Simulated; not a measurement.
# EuAg4Sb2, PBE: a self-consistent calculation at fixed positions

Program: an electronic-structure code (development build), plane waves with its own PAW datasets. The cell is strained, with displaced atoms. It was generated, and needn't be a real material.

## Input

Lengths are in Å, energies in eV and positions fractional. Keys for the starting density, mixing and convergence are left out.

```yaml
crystal:
  lattice:
    - [2.585247, 4.35413, -0.140456]
    - [-2.27586, 4.175505, -0.08733]
    - [-0.195681, -3.072324, 8.24087]
  atoms:
    - { symbol: Eu, position: [0.996634, 0.993425, 0.001624] }
    - { symbol: Ag, position: [0.158136, 0.112815, 0.407475] }
    - { symbol: Ag, position: [0.853815, 0.918878, 0.590486] }
    - { symbol: Ag, position: [0.421067, 0.448182, 0.30014] }
    - { symbol: Ag, position: [0.599529, 0.566073, 0.705854] }
    - { symbol: Sb, position: [0.212599, 0.25912, 0.816345] }
    - { symbol: Sb, position: [0.727179, 0.746223, 0.206998] }
kpoints:
  mp_grid: { grid: [4, 5, 3], shift: [0.0, 0.0, 0.0] }
magnetization:
  spin_polarized: false
scf:
  occupations: { method: fermi_dirac }
  lower_state_search: "off"
hamiltonian:
  pseudopotentials: { kind: paw }
  xc: pbe
basis:
  ecutwfc: 420
```

## Result

- Free energy: -52092.4032 eV per cell, -7441.7719 eV per atom (its zero depends on the PAW datasets)
- Energy extrapolated to zero smearing: -52091.9460 eV per cell
- Valence electrons: 123
- k-points at the start of the run: 31
- Spin: not polarised

Electrons near each atom are the smooth valence density's integral over a sphere (radii in Å: Eu 1.40, Ag 1.40, Sb 1.40). The spheres may overlap, only waves up to 11 Å⁻¹ are summed, and the values aren't ionic charges.

| Atom | Electrons |
|---|---|
| Eu 1 | 14.75 |
| Ag 2 | 17.93 |
| Ag 3 | 17.97 |
| Ag 4 | 18.00 |
| Ag 5 | 18.05 |
| Sb 6 | 13.17 |
| Sb 7 | 13.09 |

Long-wave Fourier components of the smooth valence density, as its integral over the cell times exp(-iG·r), in electrons:

| h k l | d, Å | Re | Im |
|---|---|---|---|
| 0 0 1 | 8.155 | -15.7 | -0.82 |
| 1 0 0 | 4.251 | 5.08 | 1.43 |
| 1 1 -1 | 4.227 | -7.54 | -0.72 |
| 1 0 -1 | 4.158 | 14.1 | -5.98 |
| 0 0 2 | 4.077 | -17.4 | 3.35 |
| 0 1 0 | 4.026 | 7.55 | -0.70 |
| 1 1 0 | 3.951 | 8.27 | -4.94 |
| 0 1 -1 | 3.889 | -1.56 | 0.16 |
| 1 1 -2 | 3.582 | -0.97 | 9.71 |
| 1 0 1 | 3.473 | -3.33 | 3.70 |
| 0 1 1 | 3.384 | -0.69 | 1.38 |
| 1 0 -2 | 3.326 | -4.59 | -3.45 |
| 0 1 -2 | 3.152 | 9.04 | -0.37 |
| 1 1 1 | 3.127 | 4.96 | -0.24 |

This state isn't known to be the ground state.
